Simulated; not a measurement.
# Sr2Si2, a composed functional: a self-consistent calculation at fixed positions

Program: an electronic-structure code (development build), plane waves with its own PAW datasets. The cell is disordered. It was generated, and needn't be a real material.

## Input

Lengths are in Å, energies in eV and positions fractional. Keys for the starting density, mixing and convergence are left out.

```yaml
crystal:
  lattice:
    - [5.532188, -0.543974, -0.340485]
    - [0.421305, 5.402963, 0.240841]
    - [-0.557518, 1.274722, 3.799068]
  atoms:
    - { symbol: Sr, position: [0.152845, 0.371947, 0.494837] }
    - { symbol: Sr, position: [0.785119, 0.949188, 0.983718] }
    - { symbol: Si, position: [0.704887, 0.543724, 0.645911] }
    - { symbol: Si, position: [0.566996, 0.343344, 0.18989] }
kpoints:
  mp_grid: { grid: [4, 4, 5], shift: [0.5, 0.0, 0.0] }
magnetization:
  spin_polarized: false
scf:
  occupations: { method: methfessel_paxton, width: 0.0368 }
  lower_state_search: "off"
hamiltonian:
  pseudopotentials: { kind: paw }
  xc: { exchange: slater, correlation: lda }
basis:
  ecutwfc: 420
```

## Result

- Free energy: -8106.3883 eV per cell, -2026.5971 eV per atom (its zero depends on the PAW datasets)
- Energy extrapolated to zero smearing: -8106.3883 eV per cell
- Valence electrons: 28
- k-points at the start of the run: 40
- Spin: not polarised

Electrons near each atom are the smooth valence density's integral over a sphere (radii in Å: Sr 1.40, Si 1.40). The spheres may overlap, only waves up to 11 Å⁻¹ are summed, and the values aren't ionic charges.

| Atom | Electrons |
|---|---|
| Sr 1 | 8.15 |
| Sr 2 | 8.19 |
| Si 3 | 3.44 |
| Si 4 | 3.41 |

Long-wave Fourier components of the smooth valence density, as its integral over the cell times exp(-iG·r), in electrons:

| h k l | d, Å | Re | Im |
|---|---|---|---|
| 1 0 0 | 5.417 | 2.52 | 5.12 |
| 0 1 0 | 5.083 | -2.25 | -4.45 |
| 1 1 0 | 3.822 | -4.93 | 5.99 |
| 0 0 1 | 3.695 | -0.53 | 0.14 |
| 0 1 1 | 3.656 | 7.79 | 5.13 |
| 1 -1 0 | 3.600 | 5.04 | 7.38 |
| 1 0 -1 | 3.446 | -0.86 | 7.74 |
| 1 -1 -1 | 3.331 | 1.90 | -1.01 |
| 1 1 1 | 2.798 | 4.72 | 3.72 |
| 1 0 1 | 2.768 | -2.49 | 7.69 |
| 2 0 0 | 2.708 | -5.35 | -2.75 |
| 0 1 -1 | 2.590 | 7.34 | 3.41 |
| 0 2 1 | 2.550 | 3.32 | -0.35 |
| 0 2 0 | 2.542 | 2.93 | 6.27 |

This state isn't known to be the ground state.
